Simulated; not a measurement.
# P8Pb6, a composed functional: a self-consistent calculation at fixed positions

Program: an electronic-structure code (development build), plane waves with its own PAW datasets. The cell is a known structure type with other elements put in, then strained and with its atoms displaced. It was generated, and needn't be a real material.

## Input

Lengths are in Å, energies in eV and positions fractional. Keys for the starting density, mixing and convergence are left out.

```yaml
crystal:
  lattice:
    - [-4.387538, 4.322249, 4.391064]
    - [4.299811, -4.369754, 4.350841]
    - [4.45631, 4.438525, -4.438568]
  atoms:
    - { symbol: P, position: [0.178879, 0.226104, 0.160487] }
    - { symbol: P, position: [0.822499, 0.535913, 0.045288] }
    - { symbol: P, position: [0.52845, 0.98899, 0.273405] }
    - { symbol: P, position: [0.940712, 0.797549, 0.453964] }
    - { symbol: P, position: [0.32123, 0.426104, 0.979487] }
    - { symbol: P, position: [0.683695, 0.682095, 0.642052] }
    - { symbol: P, position: [0.056841, 0.430907, 0.583233] }
    - { symbol: P, position: [0.52084, 0.01107, 0.893526] }
    - { symbol: Pb, position: [0.249108, 0.653903, 0.3781] }
    - { symbol: Pb, position: [0.418636, 0.282798, 0.655903] }
    - { symbol: Pb, position: [0.694798, 0.846333, 0.099713] }
    - { symbol: Pb, position: [0.118863, 0.753666, 0.866129] }
    - { symbol: Pb, position: [0.671682, 0.404427, 0.240799] }
    - { symbol: Pb, position: [0.863025, 0.117358, 0.7215] }
kpoints:
  mp_grid: { grid: [3, 3, 3], shift: [0.5, 0.5, 0.0] }
magnetization:
  spin_polarized: false
scf:
  occupations: { method: fermi_dirac }
  lower_state_search: "off"
hamiltonian:
  pseudopotentials: { kind: paw }
  xc: { exchange: pbe, correlation: pbe }
basis:
  ecutwfc: 420
```

## Result

- Free energy: -77474.7286 eV per cell, -5533.9092 eV per atom (its zero depends on the PAW datasets)
- Energy extrapolated to zero smearing: -77474.5679 eV per cell
- Valence electrons: 124
- k-points at the start of the run: 14
- Spin: not polarised

Electrons near each atom are the smooth valence density's integral over a sphere (radii in Å: P 1.39, Pb 1.40). The spheres may overlap, only waves up to 11 Å⁻¹ are summed, and the values aren't ionic charges.

| Atom | Electrons |
|---|---|
| P 1 | 4.10 |
| P 2 | 4.43 |
| P 3 | 4.35 |
| P 4 | 4.36 |
| P 5 | 4.28 |
| P 6 | 4.16 |
| P 7 | 4.32 |
| P 8 | 4.26 |
| Pb 9 | 11.92 |
| Pb 10 | 11.90 |
| Pb 11 | 12.17 |
| Pb 12 | 12.06 |
| Pb 13 | 12.21 |
| Pb 14 | 11.94 |

Long-wave Fourier components of the smooth valence density, as its integral over the cell times exp(-iG·r), in electrons:

| h k l | d, Å | Re | Im |
|---|---|---|---|
| 1 0 -1 | 6.248 | -8.60 | -2.01 |
| 0 0 1 | 6.241 | 3.57 | 1.83 |
| 0 1 -1 | 6.220 | -2.66 | -3.97 |
| 1 0 0 | 6.154 | -3.72 | 6.12 |
| 1 -1 0 | 6.144 | -2.73 | -0.78 |
| 0 1 0 | 6.124 | -6.02 | 5.93 |
| 1 -1 1 | 4.380 | 1.33 | 2.77 |
| 1 -1 -1 | 4.377 | 2.75 | -4.24 |
| 1 1 -1 | 4.370 | 3.72 | -8.43 |
| 1 0 -2 | 3.623 | -17.7 | -19.5 |
| 0 1 -2 | 3.618 | 18.0 | 19.0 |
| 1 1 -2 | 3.617 | -9.41 | -19.5 |
| 2 0 -1 | 3.572 | 12.1 | -30.7 |
| 2 -1 -1 | 3.572 | -2.69 | 17.5 |

This state isn't known to be the ground state.
